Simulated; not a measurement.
# HgAg2I4, PBE: a self-consistent calculation at fixed positions

Program: an electronic-structure code (development build), plane waves with its own PAW datasets. The cell is strained, with displaced atoms. It was generated, and needn't be a real material.

## Input

Lengths are in Å, energies in eV and positions fractional. Keys for the starting density, mixing and convergence are left out.

```yaml
crystal:
  lattice:
    - [-0.001728, 6.396508, 0.000748]
    - [6.383794, -0.001728, -0.012269]
    - [3.203301, 3.196642, -6.374324]
  atoms:
    - { symbol: Hg, position: [0.020983, 0.998763, 0.00291] }
    - { symbol: Ag, position: [0.472684, 0.455652, 0.061098] }
    - { symbol: I, position: [0.318744, 0.383537, 0.758345] }
    - { symbol: I, position: [0.569406, 0.155449, 0.308223] }
    - { symbol: I, position: [0.911533, 0.91438, 0.738302] }
    - { symbol: I, position: [0.097337, 0.694813, 0.294837] }
    - { symbol: Ag, position: [0.796944, 0.253691, 0.464965] }
kpoints:
  mp_grid: { grid: [3, 3, 3], shift: [0.0, 0.5, 0.0] }
magnetization:
  spin_polarized: false
scf:
  occupations: { method: fermi_dirac }
  lower_state_search: "off"
hamiltonian:
  pseudopotentials: { kind: paw }
  xc: pbe
basis:
  ecutwfc: 420
```

## Result

- Free energy: -59046.4673 eV per cell, -8435.2096 eV per atom (its zero depends on the PAW datasets)
- Energy extrapolated to zero smearing: -59046.4673 eV per cell
- Valence electrons: 126
- k-points at the start of the run: 14
- Spin: not polarised

Electrons near each atom are the smooth valence density's integral over a sphere (radii in Å: Hg 1.40, Ag 1.40, I 1.40). The spheres may overlap, only waves up to 11 Å⁻¹ are summed, and the values aren't ionic charges.

| Atom | Electrons |
|---|---|
| Hg 1 | 18.74 |
| Ag 2 | 18.05 |
| I 3 | 15.15 |
| I 4 | 15.29 |
| I 5 | 15.13 |
| I 6 | 15.14 |
| Ag 7 | 18.12 |

Long-wave Fourier components of the smooth valence density, as its integral over the cell times exp(-iG·r), in electrons:

| h k l | d, Å | Re | Im |
|---|---|---|---|
| 0 0 1 | 6.369 | 7.10 | -8.95 |
| 1 0 0 | 5.717 | 10.4 | 3.22 |
| 0 1 1 | 5.716 | -1.59 | 16.2 |
| 1 0 1 | 5.716 | 2.88 | -9.74 |
| 0 1 0 | 5.698 | 5.59 | -21.9 |
| 1 -1 0 | 4.520 | 19.4 | -8.67 |
| 1 1 1 | 4.517 | 14.9 | -7.33 |
| 1 -1 -1 | 3.691 | 63.8 | -41.6 |
| 1 1 2 | 3.689 | 25.4 | -45.8 |
| 1 -1 1 | 3.681 | 30.0 | 35.8 |
| 1 1 0 | 3.680 | 43.8 | 44.7 |
| 0 1 2 | 3.542 | 6.92 | -6.97 |
| 1 0 -1 | 3.538 | -7.32 | -27.7 |
| 1 0 2 | 3.537 | -2.64 | 21.8 |

This state isn't known to be the ground state.
